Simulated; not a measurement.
# Ti4O12Ca4, r2SCAN +U: a self-consistent calculation at fixed positions

Program: an electronic-structure code (development build), plane waves with its own PAW datasets. The cell is a crystal's, with a point defect. It was generated, and needn't be a real material. It carries a charge of -1 e.

## Input

Lengths are in Å, energies in eV and positions fractional. Keys for the starting density, mixing and convergence are left out.

```yaml
crystal:
  lattice:
    - [3.90316735, 3.90316735, 0.0]
    - [-3.90316735, 3.90316735, 0.0]
    - [0.0, 0.0, 7.8063347]
  atoms:
    - { symbol: Ti, position: [0.0, 0.0, 0.0], spin: 1.0 }
    - { symbol: Ti, position: [0.0, 0.0, 0.5] }
    - { symbol: Ti, position: [0.5, 0.5, 0.0] }
    - { symbol: Ti, position: [0.5, 0.5, 0.5] }
    - { symbol: O, position: [0.263660076, 0.736339924, 0.0] }
    - { symbol: O, position: [0.25, 0.75, 0.5] }
    - { symbol: O, position: [0.736339924, 0.263660076, 0.0] }
    - { symbol: O, position: [0.75, 0.25, 0.5] }
    - { symbol: O, position: [0.263660076, 0.263660076, 0.0] }
    - { symbol: O, position: [0.25, 0.25, 0.5] }
    - { symbol: O, position: [0.736339924, 0.736339924, 0.0] }
    - { symbol: O, position: [0.75, 0.75, 0.5] }
    - { symbol: O, position: [0.0, 0.0, 0.263660076] }
    - { symbol: O, position: [0.0, 0.0, 0.736339924] }
    - { symbol: O, position: [0.5, 0.5, 0.25] }
    - { symbol: O, position: [0.5, 0.5, 0.75] }
    - { symbol: Ca, position: [0.5, 0.0, 0.25] }
    - { symbol: Ca, position: [0.5, 0.0, 0.75] }
    - { symbol: Ca, position: [0.0, 0.5, 0.25] }
    - { symbol: Ca, position: [0.0, 0.5, 0.75] }
kpoints:
  mp_grid: { grid: [3, 3, 3], shift: [0.0, 0.0, 0.0] }
magnetization:
  spin_polarized: true
scf:
  occupations: { method: fermi_dirac, width: 0.0193 }
hamiltonian:
  pseudopotentials: { kind: paw }
  xc: r2scan
  hubbard:
    projectors: all-electron-ortho-atomic
    sites: [{ species: Ti, l: d, u_eff: 5.28 }]
basis:
  ecutwfc: 500
total_charge: -1
```

## Result

- Free energy: -24134.0616 eV per cell, -1206.7031 eV per atom (its zero depends on the PAW datasets)
- Energy extrapolated to zero smearing: -24134.0616 eV per cell
- Valence electrons: 161
- k-points at the start of the run: 14 (the crystal's symmetry wasn't imposed)
- Spin: collinear
- Total spin moment of the cell: about 1.0 μB

Electrons near each atom are the smooth valence density's integral over a sphere (radii in Å: Ti 1.40, O 0.95, Ca 1.40). The spheres may overlap, only waves up to 11 Å⁻¹ are summed, and the values aren't ionic charges. The spin moments are the program's own, from other spheres that don't overlap.

| Atom | Electrons | Spin moment, μB |
|---|---|---|
| Ti 1 | 11.33 | 0.73 |
| Ti 2 | 12.35 | 0.01 |
| Ti 3 | 12.76 | 0.01 |
| Ti 4 | 11.94 | 0.01 |
| O 5 | 5.83 | -0.01 |
| O 6 | 5.81 | 0.00 |
| O 7 | 5.83 | -0.01 |
| O 8 | 5.81 | 0.00 |
| O 9 | 5.83 | -0.01 |
| O 10 | 5.81 | 0.00 |
| O 11 | 5.83 | -0.01 |
| O 12 | 5.81 | 0.00 |
| O 13 | 5.82 | 0.00 |
| O 14 | 5.82 | 0.00 |
| O 15 | 5.81 | 0.00 |
| O 16 | 5.81 | 0.00 |
| Ca 17 | 8.33 | 0.00 |
| Ca 18 | 8.33 | 0.00 |
| Ca 19 | 8.32 | 0.00 |
| Ca 20 | 8.32 | 0.00 |

Long-wave Fourier components of the smooth valence density, as the integral over the cell of the density times exp(-iG·r), in electrons:

| h k l | d, Å | Re | Im |
|---|---|---|---|
| 0 0 1 | 7.806 | -0.89 | 0.00 |
| 0 1 0 | 5.520 | -1.89 | 0.00 |
| 1 0 0 | 5.520 | -1.85 | 0.00 |
| 0 1 1 | 4.507 | -2.76 | 0.00 |
| 0 1 -1 | 4.507 | -2.76 | 0.00 |
| 1 0 1 | 4.507 | -2.72 | 0.00 |
| 1 0 -1 | 4.507 | -2.72 | 0.00 |
| 0 0 2 | 3.903 | 27.8 | 0.00 |
| 1 1 0 | 3.903 | 27.9 | 0.00 |
| 1 -1 0 | 3.903 | 27.9 | 0.00 |
| 1 1 1 | 3.491 | -0.58 | 0.00 |
| 1 1 -1 | 3.491 | -0.58 | 0.00 |
| 1 -1 1 | 3.491 | -0.58 | 0.00 |
| 1 -1 -1 | 3.491 | -0.58 | 0.00 |

This state isn't known to be the ground state.
